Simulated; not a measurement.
# S2CIr2, HSE06: a self-consistent calculation at fixed positions

Program: an electronic-structure code (development build), plane waves with its own PAW datasets. The cell is a known structure type with other elements put in, at an estimated volume. It was generated, and needn't be a real material.

## Input

Lengths are in Å, energies in eV and positions fractional. Keys for the starting density, mixing and convergence are left out.

```yaml
crystal:
  lattice:
    - [0.0, 3.48728, 0.0]
    - [3.48728, 0.0, 0.0]
    - [1.74364, 1.74364, -6.038653]
  atoms:
    - { symbol: S, position: [0.3474, 0.3474, 0.3052] }
    - { symbol: S, position: [0.6526, 0.6526, 0.6948] }
    - { symbol: C, position: [0.0, 0.0, 0.0] }
    - { symbol: Ir, position: [0.75, 0.25, 0.5], spin: 1.0 }
    - { symbol: Ir, position: [0.25, 0.75, 0.5], spin: 1.0 }
kpoints:
  mp_grid: { grid: [3, 3, 2], shift: [0, 0, 0] }
magnetization:
  spin_polarized: true
scf:
  occupations: { method: gaussian, width: 0.0125 }
hamiltonian:
  pseudopotentials: { kind: paw }
  xc: hse06
basis:
  ecutwfc: 420
```

## Result

The hybrid ran on the mesh above. Its free energy and density were then corrected to a 5×5×3 mesh, by adding the change that a PBE run showed between the two meshes.

- Free energy: -25917.8458 eV per cell, -5183.5692 eV per atom (its zero depends on the PAW datasets)
- Valence electrons: 50
- Spin: collinear
- Total spin moment of the cell: about 2.1 μB

Electrons near each atom are the smooth valence density's integral over a sphere (radii in Å: S 1.32, C 1.06, Ir 1.40). The spheres may overlap, only waves up to 11 Å⁻¹ are summed, and the values aren't ionic charges. The spin moments are the program's own, from other spheres that don't overlap.

| Atom | Electrons | Spin moment, μB |
|---|---|---|
| S 1 | 6.80 | 0.02 |
| S 2 | 6.80 | 0.02 |
| C 3 | 3.03 | 1.78 |
| Ir 4 | 17.70 | 0.01 |
| Ir 5 | 17.70 | 0.01 |

Long-wave Fourier components of the smooth valence density, as its integral over the cell times exp(-iG·r), in electrons:

| h k l | d, Å | Re | Im |
|---|---|---|---|
| 0 0 1 | 6.039 | -29.0 | 0.00 |
| 0 1 0 | 3.350 | -0.96 | 0.00 |
| 0 1 1 | 3.350 | -0.96 | 0.00 |
| 1 0 0 | 3.350 | -1.00 | 0.00 |
| 1 0 1 | 3.350 | -1.00 | 0.00 |
| 0 0 2 | 3.019 | 18.3 | 0.00 |
| 0 1 -1 | 2.636 | 5.72 | 0.00 |
| 1 0 -1 | 2.636 | 5.68 | 0.00 |
| 0 1 2 | 2.636 | 5.72 | 0.00 |
| 1 0 2 | 2.636 | 5.68 | 0.00 |
| 1 1 1 | 2.466 | -11.0 | 0.00 |
| 1 -1 0 | 2.466 | -10.8 | 0.00 |
| 1 1 0 | 2.283 | 14.7 | 0.00 |
| 1 1 2 | 2.283 | 14.8 | 0.00 |

This state isn't known to be the ground state.
